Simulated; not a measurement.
# MnI2, PBE: a self-consistent calculation at fixed positions

Program: an electronic-structure code (development build), plane waves with its own PAW datasets. The cell matches entry 9009110 of the Crystallography Open Database, at 1.022 times its volume per atom.

## Input

Lengths are in Å, energies in eV and positions fractional. Keys for the starting density, mixing and convergence are left out.

```yaml
crystal:
  lattice:
    - [4.189885, 0.0, 0.0]
    - [-2.094943, 3.628552, 0.0]
    - [0.0, 0.0, 6.868995]
  atoms:
    - { symbol: Mn, position: [0.0, 0.0, 0.0] }
    - { symbol: I, position: [0.33333, 0.66667, 0.25] }
    - { symbol: I, position: [0.66667, 0.33333, 0.75] }
kpoints:
  mp_grid: { grid: [5, 5, 3], shift: [0.0, 0.0, 0.5] }
magnetization:
  spin_polarized: false
scf:
  occupations: { method: cold, width: 0.0904 }
  lower_state_search: "off"
hamiltonian:
  pseudopotentials: { kind: paw }
  xc: pbe
basis:
  ecutwfc: 420
```

## Result

- Free energy: -18923.0814 eV per cell, -6307.6938 eV per atom (its zero depends on the PAW datasets)
- Energy extrapolated to zero smearing: -18923.0758 eV per cell
- Valence electrons: 49
- k-points at the start of the run: 12
- Spin: not polarised

Electrons near each atom are the smooth valence density's integral over a sphere (radii in Å: Mn 1.40, I 1.40). The spheres may overlap, only waves up to 11 Å⁻¹ are summed, and the values aren't ionic charges.

| Atom | Electrons |
|---|---|
| Mn 1 | 13.88 |
| I 2 | 15.01 |
| I 3 | 15.01 |

Long-wave Fourier components of the smooth valence density, as its integral over the cell times exp(-iG·r), in electrons:

| h k l | d, Å | Re | Im |
|---|---|---|---|
| 0 0 1 | 6.869 | 13.8 | 0.00 |
| 1 -1 0 | 3.628 | -0.21 | 0.00 |
| 0 1 0 | 3.628 | -0.21 | 0.00 |
| 1 0 0 | 3.628 | -0.21 | 0.00 |
| 0 0 2 | 3.434 | -11.3 | 0.00 |
| 1 0 1 | 3.208 | -7.73 | 0.00 |
| 1 0 -1 | 3.208 | 29.2 | 0.00 |
| 1 -1 1 | 3.208 | 29.2 | 0.00 |
| 1 -1 -1 | 3.208 | -7.73 | 0.00 |
| 0 1 1 | 3.208 | 29.2 | 0.00 |
| 0 1 -1 | 3.208 | -7.73 | 0.00 |
| 1 -1 2 | 2.494 | 17.5 | 0.00 |
| 1 -1 -2 | 2.494 | 17.6 | 0.00 |
| 0 1 2 | 2.494 | 17.5 | 0.00 |

This state isn't known to be the ground state.
